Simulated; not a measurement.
# Ga2Mn6N, a composed functional: a self-consistent calculation at fixed positions

Program: an electronic-structure code (development build), plane waves with its own PAW datasets. The cell is a crystal's, with a point defect. It was generated, and needn't be a real material.

## Input

Lengths are in Å, energies in eV and positions fractional. Keys for the starting density, mixing and convergence are left out.

```yaml
crystal:
  lattice:
    - [7.88952, -0.036069, -0.021304]
    - [-0.018035, 3.998807, -0.005234]
    - [-0.010652, -0.005234, 3.902288]
  atoms:
    - { symbol: Ga, position: [0.003496, 0.991179, 0.01063] }
    - { symbol: Ga, position: [0.502018, 0.009492, 0.004992] }
    - { symbol: Mn, position: [0.001626, 0.503776, 0.504752] }
    - { symbol: Mn, position: [0.499068, 0.499993, 0.501843] }
    - { symbol: Mn, position: [0.248187, 0.997577, 0.502577] }
    - { symbol: Mn, position: [0.74643, 0.99812, 0.50241] }
    - { symbol: Mn, position: [0.250919, 0.500625, 0.998469] }
    - { symbol: Mn, position: [0.749596, 0.501142, 0.998813] }
    - { symbol: "N", position: [0.748651, 0.505308, 0.500977] }
kpoints:
  mp_grid: { grid: [3, 5, 5], shift: [0.0, 0.5, 0.5] }
magnetization:
  spin_polarized: false
scf:
  occupations: { method: fermi_dirac }
  lower_state_search: "off"
hamiltonian:
  pseudopotentials: { kind: paw }
  xc: { exchange: { rpbe: 0.27, pbe: 0.73 }, correlation: pbe }
basis:
  ecutwfc: 420
```

## Result

- Free energy: -31351.7912 eV per cell, -3483.5324 eV per atom (its zero depends on the PAW datasets)
- Energy extrapolated to zero smearing: -31351.4157 eV per cell
- Valence electrons: 121
- k-points at the start of the run: 38
- Spin: not polarised

Electrons near each atom are the smooth valence density's integral over a sphere (radii in Å: Ga 1.40, Mn 1.40, N 1.02). The spheres may overlap, only waves up to 11 Å⁻¹ are summed, and the values aren't ionic charges.

| Atom | Electrons |
|---|---|
| Ga 1 | 12.04 |
| Ga 2 | 12.05 |
| Mn 3 | 14.52 |
| Mn 4 | 14.56 |
| Mn 5 | 14.28 |
| Mn 6 | 14.78 |
| Mn 7 | 14.27 |
| Mn 8 | 14.89 |
| N 9 | 5.09 |

Long-wave Fourier components of the smooth valence density, as its integral over the cell times exp(-iG·r), in electrons:

| h k l | d, Å | Re | Im |
|---|---|---|---|
| 1 0 0 | 7.889 | -0.32 | 4.31 |
| 0 1 0 | 3.999 | -7.26 | 0.84 |
| 2 0 0 | 3.945 | -7.18 | -1.63 |
| 0 0 1 | 3.902 | -7.17 | 0.09 |
| 1 -1 0 | 3.580 | 0.11 | -4.98 |
| 1 1 0 | 3.554 | -0.10 | -2.13 |
| 1 0 -1 | 3.505 | 0.04 | -3.36 |
| 1 0 1 | 3.490 | 0.06 | -3.64 |
| 2 -1 0 | 2.821 | 0.64 | -0.92 |
| 0 1 -1 | 2.796 | 0.63 | 0.61 |
| 2 1 0 | 2.796 | 0.69 | -1.50 |
| 0 1 1 | 2.789 | 0.63 | -1.69 |
| 2 0 -1 | 2.782 | 0.68 | 1.23 |
| 2 0 1 | 2.767 | 0.64 | -0.67 |

This state isn't known to be the ground state.
